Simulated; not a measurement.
# Ba2Mn4O6, r2SCAN +U: a self-consistent calculation at fixed positions

Program: an electronic-structure code (development build), plane waves with its own PAW datasets. The cell matches entry 2002227 of the Crystallography Open Database, at 1.044 times its volume per atom.

## Input

Lengths are in Å, energies in eV and positions fractional. Keys for the starting density, mixing and convergence are left out.

```yaml
crystal:
  lattice:
    - [0.0, 4.44897761, 0.0]
    - [5.56350484, -2.22448881, 1.80191203]
    - [-11.12700968, 0.0, 3.60382405]
  atoms:
    - { symbol: Ba, position: [0.25, 0.5, 0.25] }
    - { symbol: Ba, position: [0.75, 0.5, 0.75] }
    - { symbol: Mn, position: [0.09415, 0.1883, 0.40585], spin: 4.5 }
    - { symbol: Mn, position: [0.59415, 0.1883, 0.90585], spin: -4.5 }
    - { symbol: Mn, position: [0.40585, 0.8117, 0.09415], spin: 4.5 }
    - { symbol: Mn, position: [0.90585, 0.8117, 0.59415], spin: -4.5 }
    - { symbol: O, position: [0.1015, 0.203, 0.8985] }
    - { symbol: O, position: [0.6015, 0.203, 0.3985] }
    - { symbol: O, position: [0.3985, 0.797, 0.6015] }
    - { symbol: O, position: [0.8985, 0.797, 0.1015] }
    - { symbol: O, position: [0.0, 0.0, 0.5] }
    - { symbol: O, position: [0.5, 0.0, 0.0] }
kpoints:
  mp_grid: { grid: [5, 5, 3], shift: [0.0, 0.5, 0.5] }
magnetization:
  spin_polarized: true
scf:
  occupations: { method: methfessel_paxton, width: 0.0712 }
hamiltonian:
  pseudopotentials: { kind: paw }
  xc: r2scan
  hubbard:
    projectors: all-electron-ortho-atomic
    sites: [{ species: Mn, l: d, u_eff: 3.03 }]
basis:
  ecutwfc: 500
```

## Result

- Free energy: -30965.3063 eV per cell, -2580.4422 eV per atom (its zero depends on the PAW datasets)
- Energy extrapolated to zero smearing: -30965.3063 eV per cell
- Valence electrons: 116
- k-points at the start of the run: 24
- Spin: collinear
- Total spin moment of the cell: about 0.0 μB

Electrons near each atom are the smooth valence density's integral over a sphere (radii in Å: Ba 1.40, Mn 1.40, O 0.95). The spheres may overlap, only waves up to 11 Å⁻¹ are summed, and the values aren't ionic charges. The spin moments are the program's own, from other spheres that don't overlap.

| Atom | Electrons | Spin moment, μB |
|---|---|---|
| Ba 1 | 7.38 | 0.00 |
| Ba 2 | 7.38 | 0.00 |
| Mn 3 | 14.13 | 4.13 |
| Mn 4 | 14.13 | -4.13 |
| Mn 5 | 14.13 | 4.13 |
| Mn 6 | 14.13 | -4.13 |
| O 7 | 5.69 | -0.06 |
| O 8 | 5.69 | 0.06 |
| O 9 | 5.69 | -0.06 |
| O 10 | 5.69 | 0.06 |
| O 11 | 5.67 | 0.00 |
| O 12 | 5.67 | 0.00 |

Long-wave Fourier components of the smooth valence density, as its integral over the cell times exp(-iG·r), in electrons:

| h k l | d, Å | Re | Im |
|---|---|---|---|
| 0 1 -2 | 5.564 | -30.9 | 0.00 |
| 1 -1 1 | 4.131 | -11.8 | 0.00 |
| 1 0 -1 | 4.131 | -11.8 | 0.00 |
| 0 1 0 | 3.429 | 24.0 | 0.00 |
| 0 0 2 | 3.429 | 24.0 | 0.00 |
| 1 1 -3 | 2.849 | 20.3 | 0.00 |
| 1 -2 3 | 2.849 | 20.3 | 0.00 |
| 1 -1 -1 | 2.800 | -36.9 | 0.00 |
| 1 0 1 | 2.800 | -36.9 | 0.00 |
| 0 2 -4 | 2.782 | 22.1 | 0.00 |
| 0 2 -2 | 2.585 | -44.1 | 0.00 |
| 0 1 -4 | 2.585 | -44.1 | 0.00 |
| 1 1 -1 | 2.501 | 0.68 | 0.00 |
| 1 -2 1 | 2.501 | 0.68 | 0.00 |

This state isn't known to be the ground state.
